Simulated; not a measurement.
# Si4Ta4Rh4, a composed functional: a self-consistent calculation at fixed positions

Program: an electronic-structure code (development build), plane waves with its own PAW datasets. The cell matches entry 1522285 of the Crystallography Open Database, at 0.977 times its volume per atom.

## Input

Lengths are in Å, energies in eV and positions fractional. Keys for the starting density, mixing and convergence are left out.

```yaml
crystal:
  lattice:
    - [6.315696, 0.0, 0.0]
    - [0.0, 3.717391, 0.0]
    - [0.0, 0.0, 7.240331]
  atoms:
    - { symbol: Si, position: [0.7788, 0.25, 0.6345] }
    - { symbol: Si, position: [0.7212, 0.75, 0.1345] }
    - { symbol: Si, position: [0.2788, 0.25, 0.8655] }
    - { symbol: Si, position: [0.2212, 0.75, 0.3655] }
    - { symbol: Ta, position: [0.0263, 0.25, 0.1728] }
    - { symbol: Ta, position: [0.4737, 0.75, 0.6728] }
    - { symbol: Ta, position: [0.5263, 0.25, 0.3272] }
    - { symbol: Ta, position: [0.9737, 0.75, 0.8272] }
    - { symbol: Rh, position: [0.1473, 0.25, 0.5659] }
    - { symbol: Rh, position: [0.3527, 0.75, 0.0659] }
    - { symbol: Rh, position: [0.6473, 0.25, 0.9341] }
    - { symbol: Rh, position: [0.8527, 0.75, 0.4341] }
kpoints:
  mp_grid: { grid: [3, 5, 3], shift: [0.0, 0.0, 0.5] }
magnetization:
  spin_polarized: false
scf:
  occupations: { method: fermi_dirac, width: 0.0459 }
  lower_state_search: "off"
hamiltonian:
  pseudopotentials: { kind: paw }
  xc: { exchange: { pbe: 0.36, slater: 0.64 }, correlation: pbesol }
basis:
  ecutwfc: 420
```

## Result

- Free energy: -66586.7505 eV per cell, -5548.8959 eV per atom (its zero depends on the PAW datasets)
- Energy extrapolated to zero smearing: -66586.7378 eV per cell
- Valence electrons: 136
- k-points at the start of the run: 12
- Spin: not polarised

Electrons near each atom are the smooth valence density's integral over a sphere (radii in Å: Si 1.40, Ta 1.40, Rh 1.40). The spheres may overlap, only waves up to 11 Å⁻¹ are summed, and the values aren't ionic charges.

| Atom | Electrons |
|---|---|
| Si 1 | 4.28 |
| Si 2 | 4.28 |
| Si 3 | 4.28 |
| Si 4 | 4.28 |
| Ta 5 | 11.26 |
| Ta 6 | 11.26 |
| Ta 7 | 11.26 |
| Ta 8 | 11.26 |
| Rh 9 | 16.81 |
| Rh 10 | 16.81 |
| Rh 11 | 16.81 |
| Rh 12 | 16.81 |

Long-wave Fourier components of the smooth valence density, as its integral over the cell times exp(-iG·r), in electrons:

| h k l | d, Å | Re | Im |
|---|---|---|---|
| 1 0 1 | 4.759 | -14.1 | 0.00 |
| 1 0 -1 | 4.759 | -14.1 | 0.00 |
| 0 0 2 | 3.620 | 14.4 | 0.00 |
| 0 1 1 | 3.307 | -2.95 | 0.00 |
| 0 1 -1 | 3.307 | 2.95 | 0.00 |
| 2 0 0 | 3.158 | 9.15 | 0.00 |
| 1 0 2 | 3.141 | -25.1 | 0.00 |
| 1 0 -2 | 3.141 | 25.1 | 0.00 |
| 1 1 1 | 2.930 | 26.0 | 0.00 |
| 1 1 -1 | 2.930 | 26.0 | 0.00 |
| 1 -1 1 | 2.930 | -26.0 | 0.00 |
| 1 -1 -1 | 2.930 | -26.0 | 0.00 |
| 2 0 1 | 2.894 | 7.81 | 0.00 |
| 2 0 -1 | 2.894 | -7.81 | 0.00 |

This state isn't known to be the ground state.
